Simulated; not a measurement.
# V2O6La2, PBE +U: a self-consistent calculation at fixed positions

Program: an electronic-structure code (development build), plane waves with its own PAW datasets. The cell is a known structure type with other elements put in, at an estimated volume. It was generated, and needn't be a real material.

## Input

Lengths are in Å, energies in eV and positions fractional. Keys for the starting density, mixing and convergence are left out.

```yaml
crystal:
  lattice:
    - [3.97459935, 0.0, 0.0]
    - [0.0, 3.97459935, 0.0]
    - [0.0, 0.0, 7.94919871]
  atoms:
    - { symbol: V, position: [0.0, 0.0, 0.0], spin: 2.0 }
    - { symbol: V, position: [0.0, 0.0, 0.5], spin: 2.0 }
    - { symbol: O, position: [0.5, 0.0, 0.0] }
    - { symbol: O, position: [0.5, 0.0, 0.5] }
    - { symbol: O, position: [0.0, 0.5, 0.0] }
    - { symbol: O, position: [0.0, 0.5, 0.5] }
    - { symbol: O, position: [0.0, 0.0, 0.25] }
    - { symbol: O, position: [0.0, 0.0, 0.75] }
    - { symbol: La, position: [0.5, 0.5, 0.25] }
    - { symbol: La, position: [0.5, 0.5, 0.75] }
kpoints:
  mp_grid: { grid: [5, 5, 3], shift: [0.0, 0.0, 0.5] }
magnetization:
  spin_polarized: true
scf:
  occupations: { method: gaussian, width: 0.0236 }
  lower_state_search: full
hamiltonian:
  pseudopotentials: { kind: paw }
  xc: pbe
  hubbard:
    projectors: all-electron-ortho-atomic
    sites: [{ species: V, l: d, u_eff: 4.22 }]
basis:
  ecutwfc: 420
```

## Result

- Free energy: -21737.5367 eV per cell, -2173.7537 eV per atom (its zero depends on the PAW datasets)
- Energy extrapolated to zero smearing: -21737.5367 eV per cell
- Valence electrons: 84
- k-points at the start of the run: 38 (the crystal's symmetry wasn't imposed)
- Spin: collinear
- Total spin moment of the cell: about 0.0 μB

Electrons near each atom are the smooth valence density's integral over a sphere (radii in Å: V 1.40, O 0.95, La 1.40). The spheres may overlap, only waves up to 11 Å⁻¹ are summed, and the values aren't ionic charges. The spin moments are the program's own, from other spheres that don't overlap.

| Atom | Electrons | Spin moment, μB |
|---|---|---|
| V 1 | 12.98 | -1.50 |
| V 2 | 12.98 | 1.50 |
| O 3 | 5.72 | 0.00 |
| O 4 | 5.72 | 0.00 |
| O 5 | 5.72 | 0.00 |
| O 6 | 5.72 | 0.00 |
| O 7 | 5.72 | 0.00 |
| O 8 | 5.72 | 0.00 |
| La 9 | 8.05 | 0.00 |
| La 10 | 8.05 | 0.00 |

Long-wave Fourier components of the smooth valence density, as the integral over the cell of the density times exp(-iG·r), in electrons:

| h k l | d, Å | Re | Im |
|---|---|---|---|
| 0 0 2 | 3.975 | 18.1 | 0.00 |
| 0 1 0 | 3.975 | 18.1 | 0.00 |
| 1 0 0 | 3.975 | 18.1 | 0.00 |
| 0 1 1 | 3.555 | -0.04 | 0.00 |
| 0 1 -1 | 3.555 | 0.04 | 0.00 |
| 0 1 2 | 2.811 | 14.2 | 0.00 |
| 0 1 -2 | 2.811 | 14.2 | 0.00 |
| 1 0 2 | 2.811 | 14.0 | 0.00 |
| 1 0 -2 | 2.811 | 14.3 | 0.00 |
| 1 1 0 | 2.811 | 14.1 | 0.00 |
| 1 -1 0 | 2.811 | 14.1 | 0.00 |
| 1 1 1 | 2.650 | 0.06 | 0.00 |
| 1 1 -1 | 2.650 | 0.10 | 0.00 |
| 1 -1 1 | 2.650 | -0.06 | 0.00 |

This state isn't known to be the ground state.
